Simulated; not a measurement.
# Co4O2, PBE: a self-consistent calculation at fixed positions

Program: an electronic-structure code (development build), plane waves with its own PAW datasets. The cell is a known structure type with other elements put in, at an estimated volume. It was generated, and needn't be a real material.

## Input

Lengths are in Å, energies in eV and positions fractional. Keys for the starting density, mixing and convergence are left out.

```yaml
crystal:
  lattice:
    - [2.864731, 0.0, 0.0]
    - [0.0, 4.623727, 0.0]
    - [0.0, 0.0, 4.361399]
  atoms:
    - { symbol: Co, position: [0.0, 0.325, 0.261] }
    - { symbol: Co, position: [0.5, 0.175, 0.761] }
    - { symbol: Co, position: [0.0, 0.675, 0.739] }
    - { symbol: Co, position: [0.5, 0.825, 0.239] }
    - { symbol: O, position: [0.0, 0.0, 0.0] }
    - { symbol: O, position: [0.5, 0.5, 0.5] }
kpoints:
  mp_grid: { grid: [6, 4, 4], shift: [0.0, 0.0, 0.0] }
magnetization:
  spin_polarized: false
scf:
  occupations: { method: fermi_dirac }
  lower_state_search: "off"
hamiltonian:
  pseudopotentials: { kind: paw }
  xc: pbe
basis:
  ecutwfc: 420
```

## Result

- Free energy: -21633.9576 eV per cell, -3605.6596 eV per atom (its zero depends on the PAW datasets)
- Energy extrapolated to zero smearing: -21633.8068 eV per cell
- Valence electrons: 80
- k-points at the start of the run: 36
- Spin: not polarised

Electrons near each atom are the smooth valence density's integral over a sphere (radii in Å: Co 1.39, O 0.95). The spheres may overlap, only waves up to 11 Å⁻¹ are summed, and the values aren't ionic charges.

| Atom | Electrons |
|---|---|
| Co 1 | 17.25 |
| Co 2 | 17.25 |
| Co 3 | 17.25 |
| Co 4 | 17.25 |
| O 5 | 5.81 |
| O 6 | 5.81 |

Long-wave Fourier components of the smooth valence density, as its integral over the cell times exp(-iG·r), in electrons:

| h k l | d, Å | Re | Im |
|---|---|---|---|
| 0 1 1 | 3.173 | 10.3 | 0.00 |
| 0 1 -1 | 3.173 | 10.3 | 0.00 |
| 1 1 0 | 2.435 | -12.9 | 0.00 |
| 1 -1 0 | 2.435 | -12.9 | 0.00 |
| 1 0 1 | 2.394 | 4.21 | 0.00 |
| 1 0 -1 | 2.394 | 4.21 | 0.00 |
| 0 2 0 | 2.312 | -18.3 | 0.00 |
| 0 0 2 | 2.181 | -34.2 | 0.00 |
| 1 1 1 | 2.126 | -35.9 | 0.00 |
| 1 1 -1 | 2.126 | 35.9 | 0.00 |
| 1 -1 1 | 2.126 | 35.9 | 0.00 |
| 1 -1 -1 | 2.126 | -35.9 | 0.00 |
| 0 2 1 | 2.043 | 31.6 | 0.00 |
| 0 2 -1 | 2.043 | -31.6 | 0.00 |

This state isn't known to be the ground state.
